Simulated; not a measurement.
# S5Co2K4, r2SCAN: a self-consistent calculation at fixed positions

Program: an electronic-structure code (development build), plane waves with its own PAW datasets. The cell is a crystal's, with a point defect. It was generated, and needn't be a real material.

## Input

Lengths are in Å, energies in eV and positions fractional. Keys for the starting density, mixing and convergence are left out.

```yaml
crystal:
  lattice:
    - [9.1e-05, -7.8e-05, 6.880488]
    - [5.059753, -5.059858, 3.440368]
    - [5.059121, 5.059317, -3.440235]
  atoms:
    - { symbol: S, position: [0.028928, 0.302191, 0.315401] }
    - { symbol: S, position: [0.304367, 0.685288, 0.310159] }
    - { symbol: S, position: [0.988956, 0.689764, 0.688384] }
    - { symbol: S, position: [0.693262, 0.282363, 0.672937] }
    - { symbol: Co, position: [0.741583, 0.48048, 0.492095] }
    - { symbol: Co, position: [0.230011, 0.499219, 0.498988] }
    - { symbol: S, position: [0.494578, 0.018281, 0.995103] }
    - { symbol: K, position: [0.986333, 0.997483, 0.984072] }
    - { symbol: K, position: [0.543716, 0.581466, 0.001717] }
    - { symbol: K, position: [0.119434, 0.98656, 0.588055] }
    - { symbol: K, position: [0.110756, 0.415992, 0.997342] }
kpoints:
  mp_grid: { grid: [3, 3, 3], shift: [0.0, 0.5, 0.5] }
magnetization:
  spin_polarized: false
scf:
  occupations: { method: fermi_dirac, width: 0.1054 }
  lower_state_search: "off"
hamiltonian:
  pseudopotentials: { kind: paw }
  xc: r2scan
basis:
  ecutwfc: 500
```

## Result

- Free energy: -20965.0756 eV per cell, -1905.9160 eV per atom (its zero depends on the PAW datasets)
- Energy extrapolated to zero smearing: -20964.7716 eV per cell
- Valence electrons: 100
- k-points at the start of the run: 14
- Spin: not polarised

Electrons near each atom are the smooth valence density's integral over a sphere (radii in Å: S 1.32, Co 1.39, K 1.40). The spheres may overlap, only waves up to 11 Å⁻¹ are summed, and the values aren't ionic charges.

| Atom | Electrons |
|---|---|
| S 1 | 5.15 |
| S 2 | 5.14 |
| S 3 | 5.15 |
| S 4 | 5.13 |
| Co 5 | 15.89 |
| Co 6 | 15.98 |
| S 7 | 5.07 |
| K 8 | 7.84 |
| K 9 | 7.82 |
| K 10 | 7.84 |
| K 11 | 7.85 |

Long-wave Fourier components of the smooth valence density, as its integral over the cell times exp(-iG·r), in electrons:

| h k l | d, Å | Re | Im |
|---|---|---|---|
| 0 1 0 | 7.156 | -31.0 | -2.40 |
| 0 0 1 | 7.155 | -18.2 | 4.01 |
| 1 1 -1 | 5.690 | -0.90 | -2.78 |
| 1 1 0 | 5.690 | 11.7 | -5.92 |
| 1 0 0 | 5.690 | 13.6 | -7.67 |
| 1 0 -1 | 5.690 | -1.05 | -2.07 |
| 0 1 -1 | 5.059 | 26.0 | -4.43 |
| 0 1 1 | 5.059 | 25.3 | 7.44 |
| 1 2 -1 | 3.781 | -6.59 | 8.30 |
| 1 2 0 | 3.781 | 2.34 | 5.14 |
| 1 -1 0 | 3.781 | 0.03 | 3.08 |
| 1 -1 -1 | 3.781 | -3.84 | 8.85 |
| 1 1 -2 | 3.781 | -1.61 | -0.52 |
| 1 1 1 | 3.781 | -10.7 | 3.08 |

This state isn't known to be the ground state.
